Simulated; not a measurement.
# Pa, PBE0: a self-consistent calculation at fixed positions

Program: an electronic-structure code (development build), plane waves with its own PAW datasets. The cell matches entry 1537782 of the Crystallography Open Database, at 1.013 times its volume per atom.

## Input

Lengths are in Å, energies in eV and positions fractional. Keys for the starting density, mixing and convergence are left out.

```yaml
crystal:
  lattice:
    - [-1.978545, 1.978545, 1.629036]
    - [1.978545, -1.978545, 1.629036]
    - [1.978545, 1.978545, -1.629036]
  atoms:
    - { symbol: Pa, position: [0.0, 0.0, 0.0] }
kpoints:
  mp_grid: { grid: [4, 4, 4], shift: [0, 0, 0] }
magnetization:
  spin_polarized: false
scf:
  occupations: { method: cold, width: 0.0143 }
hamiltonian:
  pseudopotentials: { kind: paw }
  xc: pbe0
basis:
  ecutwfc: 420
```

## Result

The hybrid ran on the mesh above. Its free energy and density were then corrected to a 7×7×6 mesh, by adding the change that a PBE run showed between the two meshes.

- Free energy: -13644.8518 eV per cell, -13644.8518 eV per atom (its zero depends on the PAW datasets)
- Valence electrons: 13
- k-points at the start of the run: 13
- Spin: not polarised

Electrons near each atom are the smooth valence density's integral over a sphere (radii in Å: Pa 1.40). The spheres may overlap, only waves up to 11 Å⁻¹ are summed, and the values aren't ionic charges.

| Atom | Electrons |
|---|---|
| Pa 1 | 9.87 |

Long-wave Fourier components of the smooth valence density, as its integral over the cell times exp(-iG·r), in electrons:

| h k l | d, Å | Re | Im |
|---|---|---|---|
| 0 0 1 | 2.798 | 3.94 | 0.00 |
| 1 -1 0 | 2.798 | 3.97 | 0.00 |
| 0 1 0 | 2.515 | 3.03 | 0.00 |
| 0 1 -1 | 2.515 | 3.03 | 0.00 |
| 1 0 0 | 2.515 | 3.03 | 0.00 |
| 1 0 -1 | 2.515 | 3.03 | 0.00 |
| 1 -1 -1 | 1.978 | 1.43 | 0.00 |
| 1 -1 1 | 1.978 | 1.43 | 0.00 |
| 1 1 -1 | 1.629 | 0.56 | 0.00 |
| 0 1 1 | 1.555 | 0.34 | 0.00 |
| 1 -2 0 | 1.555 | 0.34 | 0.00 |
| 1 -2 1 | 1.555 | 0.34 | 0.00 |
| 2 -1 -1 | 1.555 | 0.34 | 0.00 |
| 0 1 -2 | 1.555 | 0.34 | 0.00 |

A later search on this cell and these settings reached a lower state, so the state above isn't the ground state.
